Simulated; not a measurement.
# ScB3, r2SCAN: a self-consistent calculation at fixed positions

Program: an electronic-structure code (development build), plane waves with its own PAW datasets. The cell is a known structure type with other elements put in, at an estimated volume. It was generated, and needn't be a real material.

## Input

Lengths are in Å, energies in eV and positions fractional. Keys for the starting density, mixing and convergence are left out.

```yaml
crystal:
  lattice:
    - [3.290087, 0.0, 0.0]
    - [0.0, 3.290087, 0.0]
    - [0.0, 0.0, 3.290087]
  atoms:
    - { symbol: Sc, position: [0.0, 0.0, 0.0] }
    - { symbol: B, position: [0.0, 0.5, 0.5] }
    - { symbol: B, position: [0.5, 0.0, 0.5] }
    - { symbol: B, position: [0.5, 0.5, 0.0] }
kpoints:
  mp_grid: { grid: [6, 6, 6], shift: [0.0, 0.0, 0.0] }
magnetization:
  spin_polarized: false
scf:
  occupations: { method: fermi_dirac }
  lower_state_search: "off"
hamiltonian:
  pseudopotentials: { kind: paw }
  xc: r2scan
basis:
  ecutwfc: 500
```

## Result

- Free energy: -2607.9516 eV per cell, -651.9879 eV per atom (its zero depends on the PAW datasets)
- Energy extrapolated to zero smearing: -2607.9374 eV per cell
- Valence electrons: 20
- k-points at the start of the run: 20
- Spin: not polarised

Electrons near each atom are the smooth valence density's integral over a sphere (radii in Å: Sc 1.40, B 1.15). The spheres may overlap, only waves up to 11 Å⁻¹ are summed, and the values aren't ionic charges.

| Atom | Electrons |
|---|---|
| Sc 1 | 10.67 |
| B 2 | 2.69 |
| B 3 | 2.69 |
| B 4 | 2.69 |

Long-wave Fourier components of the smooth valence density, as its integral over the cell times exp(-iG·r), in electrons:

| h k l | d, Å | Re | Im |
|---|---|---|---|
| 0 0 1 | 3.290 | 5.51 | 0.00 |
| 0 1 0 | 3.290 | 5.51 | 0.00 |
| 1 0 0 | 3.290 | 5.51 | 0.00 |
| 0 1 1 | 2.326 | 4.18 | 0.00 |
| 0 1 -1 | 2.326 | 4.18 | 0.00 |
| 1 0 1 | 2.326 | 4.18 | 0.00 |
| 1 0 -1 | 2.326 | 4.18 | 0.00 |
| 1 1 0 | 2.326 | 4.18 | 0.00 |
| 1 -1 0 | 2.326 | 4.18 | 0.00 |
| 1 1 1 | 1.899 | 4.74 | 0.00 |
| 1 1 -1 | 1.899 | 4.74 | 0.00 |
| 1 -1 1 | 1.899 | 4.74 | 0.00 |
| 1 -1 -1 | 1.899 | 4.74 | 0.00 |
| 0 0 2 | 1.645 | 3.21 | 0.00 |

This state isn't known to be the ground state.
